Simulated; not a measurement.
# Li2Tm2O4, PBE: a self-consistent calculation at fixed positions

Program: an electronic-structure code (development build), plane waves with its own PAW datasets. The cell is a known structure type with other elements put in, at an estimated volume. It was generated, and needn't be a real material.

## Input

Lengths are in Å, energies in eV and positions fractional. Keys for the starting density, mixing and convergence are left out.

```yaml
crystal:
  lattice:
    - [3.07896971, -1.77764332, 5.27424908]
    - [-1.53948486, 2.66646949, 0.0]
    - [3.07896971, 1.77764332, -5.27424908]
  atoms:
    - { symbol: Li, position: [0.0, 0.0, 0.5], spin: 0.0 }
    - { symbol: Li, position: [0.5, 0.0, 0.0], spin: 0.0 }
    - { symbol: Tm, position: [0.0, 0.0, 0.0], spin: 2.0 }
    - { symbol: Tm, position: [0.5, 0.0, 0.5], spin: 2.0 }
    - { symbol: O, position: [0.024, 0.524, 0.238], spin: 0.0 }
    - { symbol: O, position: [0.524, 0.524, 0.738], spin: 0.0 }
    - { symbol: O, position: [0.476, 0.476, 0.262], spin: 0.0 }
    - { symbol: O, position: [0.976, 0.476, 0.762], spin: 0.0 }
kpoints:
  mp_grid: { grid: [4, 7, 4], shift: [0.0, 0.0, 0.5] }
magnetization:
  spin_polarized: true
scf:
  occupations: { method: cold, width: 0.076 }
hamiltonian:
  pseudopotentials: { kind: paw }
  xc: pbe
basis:
  ecutwfc: 420
```

## Result

- Free energy: -28511.2909 eV per cell, -3563.9114 eV per atom (its zero depends on the PAW datasets)
- Energy extrapolated to zero smearing: -28511.2909 eV per cell
- Valence electrons: 76
- k-points at the start of the run: 56 (the crystal's symmetry wasn't imposed)
- Spin: collinear
- Total spin moment of the cell: about 4.0 μB

Electrons near each atom are the smooth valence density's integral over a sphere (radii in Å: Li 1.40, Tm 1.40, O 0.95). The spheres may overlap, only waves up to 11 Å⁻¹ are summed, and the values aren't ionic charges. The spin moments are the program's own, from other spheres that don't overlap.

| Atom | Electrons | Spin moment, μB |
|---|---|---|
| Li 1 | 2.75 | 0.00 |
| Li 2 | 2.75 | 0.00 |
| Tm 3 | 21.72 | 1.84 |
| Tm 4 | 21.73 | 1.83 |
| O 5 | 5.82 | 0.06 |
| O 6 | 5.82 | 0.07 |
| O 7 | 5.82 | 0.07 |
| O 8 | 5.82 | 0.06 |

Long-wave Fourier components of the smooth valence density, as its integral over the cell times exp(-iG·r), in electrons:

| h k l | d, Å | Re | Im |
|---|---|---|---|
| 1 0 -1 | 5.274 | 39.8 | 0.00 |
| 2 0 -2 | 2.637 | 17.5 | 0.00 |
| 1 -1 -1 | 2.629 | 24.2 | 0.00 |
| 1 -1 1 | 2.629 | 24.2 | 0.00 |
| 1 0 1 | 2.629 | 24.2 | 0.00 |
| 0 1 0 | 2.527 | 15.7 | 0.00 |
| 2 -1 0 | 2.527 | 15.7 | 0.00 |
| 0 0 2 | 2.527 | 15.7 | 0.00 |
| 2 -1 -2 | 2.211 | 41.8 | 0.00 |
| 0 1 -2 | 2.211 | 41.7 | 0.00 |
| 2 0 0 | 2.211 | 41.7 | 0.00 |
| 1 1 -1 | 2.039 | 15.7 | 0.00 |
| 3 -1 -1 | 2.039 | 15.8 | 0.00 |
| 1 0 -3 | 2.039 | 15.7 | 0.00 |

This state isn't known to be the ground state. An open f shell has many self-consistent states, and a run often ends in a higher one.
